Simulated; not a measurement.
# MnGa6Gd2, r2SCAN: a self-consistent calculation at fixed positions

Program: an electronic-structure code (development build), plane waves with its own PAW datasets. The cell matches entry 1522449 of the Crystallography Open Database, at 1.048 times its volume per atom.

## Input

Lengths are in Å, energies in eV and positions fractional. Keys for the starting density, mixing and convergence are left out.

```yaml
crystal:
  lattice:
    - [0.0, 4.44709622, 4.44709622]
    - [4.44709622, 0.0, 4.44709622]
    - [4.44709622, 4.44709622, 0.0]
  atoms:
    - { symbol: Mn, position: [0.5, 0.5, 0.5], spin: 4.5 }
    - { symbol: Ga, position: [0.7812, 0.2188, 0.2188] }
    - { symbol: Ga, position: [0.2188, 0.7812, 0.2188] }
    - { symbol: Ga, position: [0.2188, 0.7812, 0.7812] }
    - { symbol: Ga, position: [0.7812, 0.2188, 0.7812] }
    - { symbol: Ga, position: [0.2188, 0.2188, 0.7812] }
    - { symbol: Ga, position: [0.7812, 0.7812, 0.2188] }
    - { symbol: Gd, position: [0.25, 0.25, 0.25], spin: -7.0 }
    - { symbol: Gd, position: [0.75, 0.75, 0.75], spin: 7.0 }
kpoints:
  mp_grid: { grid: [4, 4, 4], shift: [0.0, 0.0, 0.0] }
magnetization:
  spin_polarized: true
scf:
  occupations: { method: fermi_dirac }
hamiltonian:
  pseudopotentials: { kind: paw }
  xc: r2scan
basis:
  ecutwfc: 500
```

## Result

- Free energy: -45343.1691 eV per cell, -5038.1299 eV per atom (its zero depends on the PAW datasets)
- Energy extrapolated to zero smearing: -45343.1291 eV per cell
- Valence electrons: 129
- k-points at the start of the run: 8
- Spin: collinear
- Total spin moment of the cell: about 3.0 μB

Electrons near each atom are the smooth valence density's integral over a sphere (radii in Å: Mn 1.40, Ga 1.40, Gd 1.40). The spheres may overlap, only waves up to 11 Å⁻¹ are summed, and the values aren't ionic charges. The spin moments are the program's own, from other spheres that don't overlap.

| Atom | Electrons | Spin moment, μB |
|---|---|---|
| Mn 1 | 14.50 | 3.19 |
| Ga 2 | 12.06 | -0.03 |
| Ga 3 | 12.06 | -0.03 |
| Ga 4 | 12.06 | -0.03 |
| Ga 5 | 12.06 | -0.03 |
| Ga 6 | 12.06 | -0.03 |
| Ga 7 | 12.06 | -0.03 |
| Gd 8 | 15.69 | -7.11 |
| Gd 9 | 15.69 | 7.10 |

Long-wave Fourier components of the smooth valence density, as its integral over the cell times exp(-iG·r), in electrons:

| h k l | d, Å | Re | Im |
|---|---|---|---|
| 0 0 1 | 5.135 | 0.10 | 0.00 |
| 0 1 0 | 5.135 | 0.10 | 0.00 |
| 1 0 0 | 5.135 | 0.10 | 0.00 |
| 1 1 1 | 5.135 | 0.10 | 0.00 |
| 0 1 1 | 4.447 | 8.77 | 0.00 |
| 1 0 1 | 4.447 | 8.77 | 0.00 |
| 1 1 0 | 4.447 | 8.77 | 0.00 |
| 1 2 1 | 3.145 | 16.3 | 0.00 |
| 2 1 1 | 3.145 | 16.3 | 0.00 |
| 0 1 -1 | 3.145 | 16.3 | 0.00 |
| 1 0 -1 | 3.145 | 16.3 | 0.00 |
| 1 1 2 | 3.145 | 16.3 | 0.00 |
| 1 -1 0 | 3.145 | 16.3 | 0.00 |
| 0 1 2 | 2.682 | -12.5 | 0.00 |

This state isn't known to be the ground state.
